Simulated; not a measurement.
# Pt4In2Sr4, r2SCAN with spin-orbit coupling: a self-consistent calculation at fixed positions

Program: an electronic-structure code (development build), plane waves with its own PAW datasets. The cell matches entry 7222640 of the Crystallography Open Database, at 0.990 times its volume per atom.

## Input

Lengths are in Å, energies in eV and positions fractional. Keys for the starting density, mixing and convergence are left out.

```yaml
crystal:
  lattice:
    - [5.116355, 2.984706, 0.0]
    - [5.116355, -2.984706, 0.0]
    - [1.885258, 0.0, -8.056833]
  atoms:
    - { symbol: Pt, position: [0.27382, 0.99836, 0.99744] }
    - { symbol: Pt, position: [0.00164, 0.72618, 0.50256] }
    - { symbol: Pt, position: [0.72618, 0.00164, 0.00256] }
    - { symbol: Pt, position: [0.99836, 0.27382, 0.49744] }
    - { symbol: In, position: [0.1312, 0.8688, 0.75] }
    - { symbol: In, position: [0.8688, 0.1312, 0.25] }
    - { symbol: Sr, position: [0.49302, 0.21062, 0.64778] }
    - { symbol: Sr, position: [0.78938, 0.50698, 0.85222] }
    - { symbol: Sr, position: [0.50698, 0.78938, 0.35222] }
    - { symbol: Sr, position: [0.21062, 0.49302, 0.14778] }
kpoints:
  mp_grid: { grid: [4, 4, 3], shift: [0.0, 0.0, 0.5] }
magnetization:
  noncollinear: true
  spin_orbit: true
scf:
  occupations: { method: cold, width: 0.0613 }
hamiltonian:
  pseudopotentials: { kind: paw_fr }
  xc: r2scan
basis:
  ecutwfc: 500
```

## Result

- Free energy: -75463.9348 eV per cell, -7546.3935 eV per atom (its zero depends on the PAW datasets)
- Energy extrapolated to zero smearing: -75463.9349 eV per cell
- Valence electrons: 138
- k-points at the start of the run: 17
- Spin: spinor wavefunctions, with every site's spin moment under 0.01 μB

Electrons near each atom are the smooth valence density's integral over a sphere (radii in Å: Pt 1.40, In 1.40, Sr 1.40). The spheres may overlap, only waves up to 11 Å⁻¹ are summed, and the values aren't ionic charges.

| Atom | Electrons |
|---|---|
| Pt 1 | 17.02 |
| Pt 2 | 17.02 |
| Pt 3 | 17.02 |
| Pt 4 | 17.02 |
| In 5 | 11.64 |
| In 6 | 11.64 |
| Sr 7 | 8.08 |
| Sr 8 | 8.08 |
| Sr 9 | 8.08 |
| Sr 10 | 8.08 |

Long-wave Fourier components of the smooth valence density, as its integral over the cell times exp(-iG·r), in electrons:

| h k l | d, Å | Re | Im |
|---|---|---|---|
| 0 1 0 | 5.121 | 29.1 | 0.00 |
| 1 0 0 | 5.121 | 29.1 | 0.00 |
| 1 1 0 | 4.982 | 4.28 | 0.00 |
| 0 1 1 | 4.571 | 17.9 | 0.00 |
| 1 0 1 | 4.571 | -17.9 | 0.00 |
| 0 1 -1 | 4.109 | 27.4 | 0.00 |
| 1 0 -1 | 4.109 | -27.4 | 0.00 |
| 0 0 2 | 4.028 | 28.4 | 0.00 |
| 1 1 2 | 3.553 | -0.51 | 0.00 |
| 0 1 2 | 3.363 | 1.90 | 0.00 |
| 1 0 2 | 3.363 | 1.90 | 0.00 |
| 0 1 -2 | 3.000 | 18.6 | 0.00 |
| 1 0 -2 | 3.000 | 18.6 | 0.00 |
| 1 -1 0 | 2.985 | -11.9 | 0.00 |

This state isn't known to be the ground state.
